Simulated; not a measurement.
# Ge4Nb4Y4, PBEsol with spin-orbit coupling: a self-consistent calculation at fixed positions

Program: an electronic-structure code (development build), plane waves with its own PAW datasets. The cell is a known structure type with other elements put in, at an estimated volume. It was generated, and needn't be a real material.

## Input

Lengths are in Å, energies in eV and positions fractional. Keys for the starting density, mixing and convergence are left out.

```yaml
crystal:
  lattice:
    - [7.26512, 0.0, 0.0]
    - [0.0, 4.226716, 0.0]
    - [0.0, 0.0, 8.35432]
  atoms:
    - { symbol: Ge, position: [0.277, 0.25, 0.375] }
    - { symbol: Ge, position: [0.223, 0.75, 0.875] }
    - { symbol: Ge, position: [0.777, 0.25, 0.125] }
    - { symbol: Ge, position: [0.723, 0.75, 0.625] }
    - { symbol: Nb, position: [0.116, 0.25, 0.0803] }
    - { symbol: Nb, position: [0.384, 0.75, 0.5803] }
    - { symbol: Nb, position: [0.616, 0.25, 0.4197] }
    - { symbol: Nb, position: [0.884, 0.75, 0.9197] }
    - { symbol: "Y", position: [0.022, 0.25, 0.676] }
    - { symbol: "Y", position: [0.478, 0.75, 0.176] }
    - { symbol: "Y", position: [0.522, 0.25, 0.824] }
    - { symbol: "Y", position: [0.978, 0.75, 0.324] }
kpoints:
  mp_grid: { grid: [3, 4, 2], shift: [0.0, 0.0, 0.5] }
magnetization:
  noncollinear: true
  spin_orbit: true
scf:
  occupations: { method: gaussian, width: 0.233 }
hamiltonian:
  pseudopotentials: { kind: paw_fr }
  xc: pbesol
basis:
  ecutwfc: 420
```

## Result

- Free energy: -50188.2306 eV per cell, -4182.3525 eV per atom (its zero depends on the PAW datasets)
- Energy extrapolated to zero smearing: -50188.0725 eV per cell
- Valence electrons: 152
- k-points at the start of the run: 6
- Spin: spinor wavefunctions, with every site's spin moment under 0.01 μB

Electrons near each atom are the smooth valence density's integral over a sphere (radii in Å: Ge 1.40, Nb 1.40, Y 1.40). The spheres may overlap, only waves up to 11 Å⁻¹ are summed, and the values aren't ionic charges.

| Atom | Electrons |
|---|---|
| Ge 1 | 13.29 |
| Ge 2 | 13.29 |
| Ge 3 | 13.29 |
| Ge 4 | 13.29 |
| Nb 5 | 11.35 |
| Nb 6 | 11.35 |
| Nb 7 | 11.35 |
| Nb 8 | 11.35 |
| Y 9 | 8.94 |
| Y 10 | 8.94 |
| Y 11 | 8.94 |
| Y 12 | 8.94 |

Long-wave Fourier components of the smooth valence density, as its integral over the cell times exp(-iG·r), in electrons:

| h k l | d, Å | Re | Im |
|---|---|---|---|
| 1 0 1 | 5.482 | 18.3 | 0.00 |
| 1 0 -1 | 5.482 | 18.3 | 0.00 |
| 0 0 2 | 4.177 | 2.22 | 0.00 |
| 0 1 1 | 3.772 | -23.5 | 0.00 |
| 0 1 -1 | 3.772 | 23.5 | 0.00 |
| 2 0 0 | 3.633 | -12.0 | 0.00 |
| 1 0 2 | 3.621 | 21.0 | 0.00 |
| 1 0 -2 | 3.621 | -21.0 | 0.00 |
| 1 1 1 | 3.347 | 12.6 | 0.00 |
| 1 1 -1 | 3.347 | 12.6 | 0.00 |
| 1 -1 1 | 3.347 | -12.6 | 0.00 |
| 1 -1 -1 | 3.347 | -12.6 | 0.00 |
| 2 0 1 | 3.331 | 0.88 | 0.00 |
| 2 0 -1 | 3.331 | -0.88 | 0.00 |

This state isn't known to be the ground state.
